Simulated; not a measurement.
# B3C2Y2, PBE: a self-consistent calculation at fixed positions

Program: an electronic-structure code (development build), plane waves with its own PAW datasets. The cell is strained, with displaced atoms. It was generated, and needn't be a real material.

## Input

Lengths are in Å, energies in eV and positions fractional. Keys for the starting density, mixing and convergence are left out.

```yaml
crystal:
  lattice:
    - [3.54217, 0.024802, -0.035198]
    - [1.720953, -6.719959, -0.022043]
    - [0.037534, -0.002344, -3.551502]
  atoms:
    - { symbol: B, position: [0.983749, 0.010445, 0.975213] }
    - { symbol: C, position: [0.0923, 0.78858, 0.999308] }
    - { symbol: C, position: [0.920021, 0.205423, 0.001972] }
    - { symbol: B, position: [0.193284, 0.594782, 0.021166] }
    - { symbol: B, position: [0.772885, 0.425405, 0.960049] }
    - { symbol: "Y", position: [0.358759, 0.267526, 0.514579] }
    - { symbol: "Y", position: [0.574575, 0.743913, 0.492957] }
kpoints:
  mp_grid: { grid: [5, 3, 5], shift: [0.5, 0.5, 0.5] }
magnetization:
  spin_polarized: false
scf:
  occupations: { method: fermi_dirac }
  lower_state_search: "off"
hamiltonian:
  pseudopotentials: { kind: paw }
  xc: pbe
basis:
  ecutwfc: 420
```

## Result

- Free energy: -8668.7862 eV per cell, -1238.3980 eV per atom (its zero depends on the PAW datasets)
- Energy extrapolated to zero smearing: -8668.7419 eV per cell
- Valence electrons: 39
- k-points at the start of the run: 38
- Spin: not polarised

Electrons near each atom are the smooth valence density's integral over a sphere (radii in Å: B 1.15, C 1.06, Y 1.40). The spheres may overlap, only waves up to 11 Å⁻¹ are summed, and the values aren't ionic charges.

| Atom | Electrons |
|---|---|
| B 1 | 3.90 |
| C 2 | 4.52 |
| C 3 | 4.49 |
| B 4 | 3.62 |
| B 5 | 3.19 |
| Y 6 | 9.06 |
| Y 7 | 9.08 |

Long-wave Fourier components of the smooth valence density, as its integral over the cell times exp(-iG·r), in electrons:

| h k l | d, Å | Re | Im |
|---|---|---|---|
| 0 1 0 | 6.732 | -1.45 | 0.20 |
| 0 0 1 | 3.551 | -1.80 | 0.77 |
| 1 0 0 | 3.437 | -2.04 | -1.92 |
| 1 1 0 | 3.413 | -0.18 | -1.18 |
| 0 2 0 | 3.366 | -13.3 | 0.20 |
| 0 1 1 | 3.143 | 2.23 | 0.08 |
| 0 1 -1 | 3.139 | 0.18 | 0.07 |
| 1 -1 0 | 2.800 | 4.71 | 1.63 |
| 1 2 0 | 2.761 | 5.43 | 1.13 |
| 1 0 1 | 2.494 | 11.1 | 1.30 |
| 1 1 1 | 2.486 | 8.88 | 0.86 |
| 1 0 -1 | 2.446 | 10.8 | 1.18 |
| 0 2 1 | 2.445 | 5.95 | -0.96 |
| 0 2 -1 | 2.441 | 6.74 | -1.12 |

This state isn't known to be the ground state.
